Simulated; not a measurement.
# Ca6Sn2O2, PBE: a self-consistent calculation at fixed positions

Program: an electronic-structure code (development build), plane waves with its own PAW datasets. The cell is disordered. It was generated, and needn't be a real material.

## Input

Lengths are in Å, energies in eV and positions fractional. Keys for the starting density, mixing and convergence are left out.

```yaml
crystal:
  lattice:
    - [6.144044, -0.681206, 0.222126]
    - [-0.777252, 6.562929, 0.878194]
    - [-0.859961, 0.331672, 6.292688]
  atoms:
    - { symbol: Ca, position: [0.964334, 0.362121, 0.310631] }
    - { symbol: Ca, position: [0.976888, 0.147554, 0.807401] }
    - { symbol: Ca, position: [0.709948, 0.730894, 0.083676] }
    - { symbol: Ca, position: [0.999677, 0.773083, 0.530228] }
    - { symbol: Ca, position: [0.446292, 0.055331, 0.713843] }
    - { symbol: Ca, position: [0.469916, 0.577977, 0.530307] }
    - { symbol: Sn, position: [0.34141, 0.923826, 0.189244] }
    - { symbol: Sn, position: [0.260956, 0.521078, 0.947035] }
    - { symbol: O, position: [0.597545, 0.332146, 0.081132] }
    - { symbol: O, position: [0.086429, 0.79526, 0.927523] }
kpoints:
  mp_grid: { grid: [3, 3, 3], shift: [0.5, 0.5, 0.0] }
magnetization:
  spin_polarized: false
scf:
  occupations: { method: fermi_dirac }
  lower_state_search: "off"
hamiltonian:
  pseudopotentials: { kind: paw }
  xc: pbe
basis:
  ecutwfc: 420
```

## Result

- Free energy: -24083.5252 eV per cell, -2408.3525 eV per atom (its zero depends on the PAW datasets)
- Energy extrapolated to zero smearing: -24083.4137 eV per cell
- Valence electrons: 100
- k-points at the start of the run: 14
- Spin: not polarised

Electrons near each atom are the smooth valence density's integral over a sphere (radii in Å: Ca 1.40, Sn 1.40, O 0.95). The spheres may overlap, only waves up to 11 Å⁻¹ are summed, and the values aren't ionic charges.

| Atom | Electrons |
|---|---|
| Ca 1 | 8.48 |
| Ca 2 | 8.53 |
| Ca 3 | 8.58 |
| Ca 4 | 8.55 |
| Ca 5 | 8.48 |
| Ca 6 | 8.54 |
| Sn 7 | 12.27 |
| Sn 8 | 12.34 |
| O 9 | 5.42 |
| O 10 | 5.58 |

Long-wave Fourier components of the smooth valence density, as its integral over the cell times exp(-iG·r), in electrons:

| h k l | d, Å | Re | Im |
|---|---|---|---|
| 0 1 0 | 6.398 | -2.27 | 12.4 |
| 0 0 1 | 6.222 | 14.7 | -0.44 |
| 1 0 0 | 6.022 | -0.70 | -14.9 |
| 0 1 1 | 4.925 | 2.93 | 4.44 |
| 1 -1 0 | 4.914 | -6.10 | -0.28 |
| 1 0 -1 | 4.473 | -7.60 | -9.14 |
| 1 -1 -1 | 4.272 | 3.79 | -4.97 |
| 1 0 1 | 4.195 | 1.54 | -1.50 |
| 0 1 -1 | 4.107 | -4.80 | -4.10 |
| 1 1 0 | 3.997 | 5.37 | -3.26 |
| 1 -1 1 | 3.542 | -6.03 | 10.7 |
| 1 1 1 | 3.475 | -14.2 | 9.87 |
| 1 1 -1 | 3.261 | 14.9 | -1.53 |
| 0 2 0 | 3.199 | 0.78 | 3.29 |

This state isn't known to be the ground state.
